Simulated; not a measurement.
# Ti2Er2Ge2, a composed functional +U: a self-consistent calculation at fixed positions

Program: an electronic-structure code (development build), plane waves with its own PAW datasets. The cell is a known structure type with other elements put in, at an estimated volume. It was generated, and needn't be a real material.

## Input

Lengths are in Å, energies in eV and positions fractional. Keys for the starting density, mixing and convergence are left out.

```yaml
crystal:
  lattice:
    - [3.96566369, 0.0, 0.0]
    - [0.0, 3.96566369, 0.0]
    - [0.0, 0.0, 7.58263345]
  atoms:
    - { symbol: Ti, position: [0.75, 0.25, 0.0] }
    - { symbol: Ti, position: [0.25, 0.75, 0.0] }
    - { symbol: Er, position: [0.25, 0.25, 0.65] }
    - { symbol: Er, position: [0.75, 0.75, 0.35] }
    - { symbol: Ge, position: [0.25, 0.25, 0.222] }
    - { symbol: Ge, position: [0.75, 0.75, 0.778] }
kpoints:
  mp_grid: { grid: [5, 5, 3], shift: [0.5, 0.5, 0.0] }
magnetization:
  spin_polarized: false
scf:
  occupations: { method: fermi_dirac }
hamiltonian:
  pseudopotentials: { kind: paw }
  xc: { exchange: slater, correlation: lyp }
  hubbard:
    projectors: all-electron-ortho-atomic
    sites:
      - { species: Er, l: f, u_eff: 2.17 }
      - { species: Ti, l: d, u_eff: 1.19 }
basis:
  ecutwfc: 420
```

## Result

- Free energy: -36760.4913 eV per cell, -6126.7486 eV per atom (its zero depends on the PAW datasets)
- Energy extrapolated to zero smearing: -36760.2906 eV per cell
- Valence electrons: 96
- k-points at the start of the run: 12
- Spin: not polarised

Electrons near each atom are the smooth valence density's integral over a sphere (radii in Å: Ti 1.40, Er 1.40, Ge 1.40). The spheres may overlap, only waves up to 11 Å⁻¹ are summed, and the values aren't ionic charges.

| Atom | Electrons |
|---|---|
| Ti 1 | 11.12 |
| Ti 2 | 11.12 |
| Er 3 | 20.07 |
| Er 4 | 20.07 |
| Ge 5 | 13.33 |
| Ge 6 | 13.33 |

Eigenvalues of the Hubbard occupation matrices (for one spin):

- Ti 1 3d: 0.22 0.26 0.31 0.31 0.38
- Ti 2 3d: 0.22 0.26 0.31 0.31 0.38
- Er 3 4f: 0.06 0.93 0.95 0.95 0.98 0.98 0.98
- Er 4 4f: 0.06 0.93 0.95 0.95 0.98 0.98 0.98

Long-wave Fourier components of the smooth valence density, as its integral over the cell times exp(-iG·r), in electrons:

| h k l | d, Å | Re | Im |
|---|---|---|---|
| 0 0 1 | 7.583 | 2.69 | 0.00 |
| 0 0 2 | 3.791 | -13.9 | 0.00 |
| 0 1 1 | 3.514 | 5.02 | 0.00 |
| 0 1 -1 | 3.514 | -5.02 | 0.00 |
| 1 0 1 | 3.514 | 5.02 | 0.00 |
| 1 0 -1 | 3.514 | -5.02 | 0.00 |
| 1 1 0 | 2.804 | -32.9 | 0.00 |
| 1 -1 0 | 2.804 | 32.9 | 0.00 |
| 0 1 2 | 2.740 | -32.3 | 0.00 |
| 0 1 -2 | 2.740 | 32.3 | 0.00 |
| 1 0 2 | 2.740 | -32.3 | 0.00 |
| 1 0 -2 | 2.740 | 32.3 | 0.00 |
| 1 1 1 | 2.630 | 25.4 | 0.00 |
| 1 1 -1 | 2.630 | 25.4 | 0.00 |

This state isn't known to be the ground state.
